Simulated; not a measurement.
# Au2Ag2Te4, PBE: a self-consistent calculation at fixed positions

Program: an electronic-structure code (development build), plane waves with its own PAW datasets. The cell matches entry 9003557 of the Crystallography Open Database, at 1.049 times its volume per atom.

## Input

Lengths are in Å, energies in eV and positions fractional. Keys for the starting density, mixing and convergence are left out.

```yaml
crystal:
  lattice:
    - [5.206377, 0.0, 0.0]
    - [0.0, 4.490043, 0.0]
    - [0.005273, 0.0, 7.556563]
  atoms:
    - { symbol: Au, position: [0.0, 0.0, 0.0] }
    - { symbol: Au, position: [0.0, 0.0, 0.5] }
    - { symbol: Ag, position: [0.5, 0.5, 0.0] }
    - { symbol: Ag, position: [0.5, 0.5, 0.5] }
    - { symbol: Te, position: [0.6277, 0.0, 0.2509] }
    - { symbol: Te, position: [0.3723, 0.0, 0.7491] }
    - { symbol: Te, position: [0.1089, 0.5, 0.2582] }
    - { symbol: Te, position: [0.8911, 0.5, 0.7418] }
kpoints:
  mp_grid: { grid: [4, 4, 3], shift: [0.5, 0.5, 0.0] }
magnetization:
  spin_polarized: false
scf:
  occupations: { method: fermi_dirac }
  lower_state_search: "off"
hamiltonian:
  pseudopotentials: { kind: paw }
  xc: pbe
basis:
  ecutwfc: 420
```

## Result

- Free energy: -69397.5415 eV per cell, -8674.6927 eV per atom (its zero depends on the PAW datasets)
- Energy extrapolated to zero smearing: -69397.4753 eV per cell
- Valence electrons: 140
- k-points at the start of the run: 12
- Spin: not polarised

Electrons near each atom are the smooth valence density's integral over a sphere (radii in Å: Au 1.40, Ag 1.40, Te 1.40). The spheres may overlap, only waves up to 11 Å⁻¹ are summed, and the values aren't ionic charges.

| Atom | Electrons |
|---|---|
| Au 1 | 17.86 |
| Au 2 | 17.90 |
| Ag 3 | 18.04 |
| Ag 4 | 18.09 |
| Te 5 | 14.11 |
| Te 6 | 14.11 |
| Te 7 | 14.08 |
| Te 8 | 14.08 |

Long-wave Fourier components of the smooth valence density, as its integral over the cell times exp(-iG·r), in electrons:

| h k l | d, Å | Re | Im |
|---|---|---|---|
| 0 0 1 | 7.557 | -1.64 | 0.00 |
| 1 0 0 | 5.206 | 1.33 | 0.00 |
| 0 1 0 | 4.490 | -1.06 | 0.00 |
| 1 0 1 | 4.289 | 1.22 | 0.00 |
| 1 0 -1 | 4.286 | -2.91 | 0.00 |
| 0 1 1 | 3.860 | 1.04 | 0.00 |
| 0 1 -1 | 3.860 | 1.04 | 0.00 |
| 0 0 2 | 3.778 | 12.4 | 0.00 |
| 1 1 0 | 3.400 | 22.9 | 0.00 |
| 1 -1 0 | 3.400 | 22.9 | 0.00 |
| 1 1 1 | 3.101 | 26.8 | 0.00 |
| 1 -1 1 | 3.101 | 26.8 | 0.00 |
| 1 1 -1 | 3.100 | -25.1 | 0.00 |
| 1 -1 -1 | 3.100 | -25.1 | 0.00 |

This state isn't known to be the ground state.
